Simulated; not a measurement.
# Ge4Se4, a composed functional: a self-consistent calculation at fixed positions

Program: an electronic-structure code (development build), plane waves with its own PAW datasets. The cell is strained, with displaced atoms. It was generated, and needn't be a real material.

## Input

Lengths are in Å, energies in eV and positions fractional. Keys for the starting density, mixing and convergence are left out.

```yaml
crystal:
  lattice:
    - [4.449346, 0.015709, -0.009449]
    - [0.013701, 3.860757, -0.001237]
    - [-0.023277, -0.003493, 10.959699]
  atoms:
    - { symbol: Ge, position: [0.071405, 0.287464, 0.895982] }
    - { symbol: Ge, position: [0.404948, 0.252464, 0.390162] }
    - { symbol: Ge, position: [0.631769, 0.805349, 0.60922] }
    - { symbol: Ge, position: [0.903854, 0.730358, 0.115301] }
    - { symbol: Se, position: [0.510232, 0.296287, 0.151855] }
    - { symbol: Se, position: [0.988637, 0.213314, 0.652719] }
    - { symbol: Se, position: [0.997802, 0.763037, 0.341313] }
    - { symbol: Se, position: [0.479517, 0.787746, 0.843233] }
kpoints:
  mp_grid: { grid: [4, 5, 2], shift: [0.0, 0.5, 0.0] }
magnetization:
  spin_polarized: false
scf:
  occupations: { method: fermi_dirac, width: 0.086 }
  lower_state_search: "off"
hamiltonian:
  pseudopotentials: { kind: paw }
  xc: { exchange: { pbe: 0.48, slater: 0.52 }, correlation: lyp }
basis:
  ecutwfc: 420
```

## Result

- Free energy: -38559.6420 eV per cell, -4819.9552 eV per atom (its zero depends on the PAW datasets)
- Energy extrapolated to zero smearing: -38559.6388 eV per cell
- Valence electrons: 120
- k-points at the start of the run: 22
- Spin: not polarised

Electrons near each atom are the smooth valence density's integral over a sphere (radii in Å: Ge 1.40, Se 1.40). The spheres may overlap, only waves up to 11 Å⁻¹ are summed, and the values aren't ionic charges.

| Atom | Electrons |
|---|---|
| Ge 1 | 12.53 |
| Ge 2 | 12.55 |
| Ge 3 | 12.76 |
| Ge 4 | 12.71 |
| Se 5 | 14.98 |
| Se 6 | 15.04 |
| Se 7 | 14.99 |
| Se 8 | 14.93 |

Long-wave Fourier components of the smooth valence density, as its integral over the cell times exp(-iG·r), in electrons:

| h k l | d, Å | Re | Im |
|---|---|---|---|
| 0 0 1 | 10.960 | 0.20 | -0.82 |
| 0 0 2 | 5.480 | -11.2 | -1.05 |
| 1 0 0 | 4.449 | 2.57 | 3.82 |
| 1 0 -1 | 4.129 | -0.36 | -2.29 |
| 1 0 1 | 4.116 | -1.56 | -1.04 |
| 0 1 0 | 3.861 | 2.89 | 0.10 |
| 0 0 3 | 3.653 | 0.14 | 1.39 |
| 0 1 -1 | 3.642 | -8.82 | -8.22 |
| 0 1 1 | 3.641 | -7.44 | 8.58 |
| 1 0 -2 | 3.461 | -26.0 | 0.92 |
| 1 0 2 | 3.447 | 26.0 | -1.01 |
| 0 1 -2 | 3.157 | 1.62 | -2.29 |
| 0 1 2 | 3.155 | -4.28 | -3.42 |
| 1 1 0 | 2.926 | -19.6 | 3.84 |

This state isn't known to be the ground state.
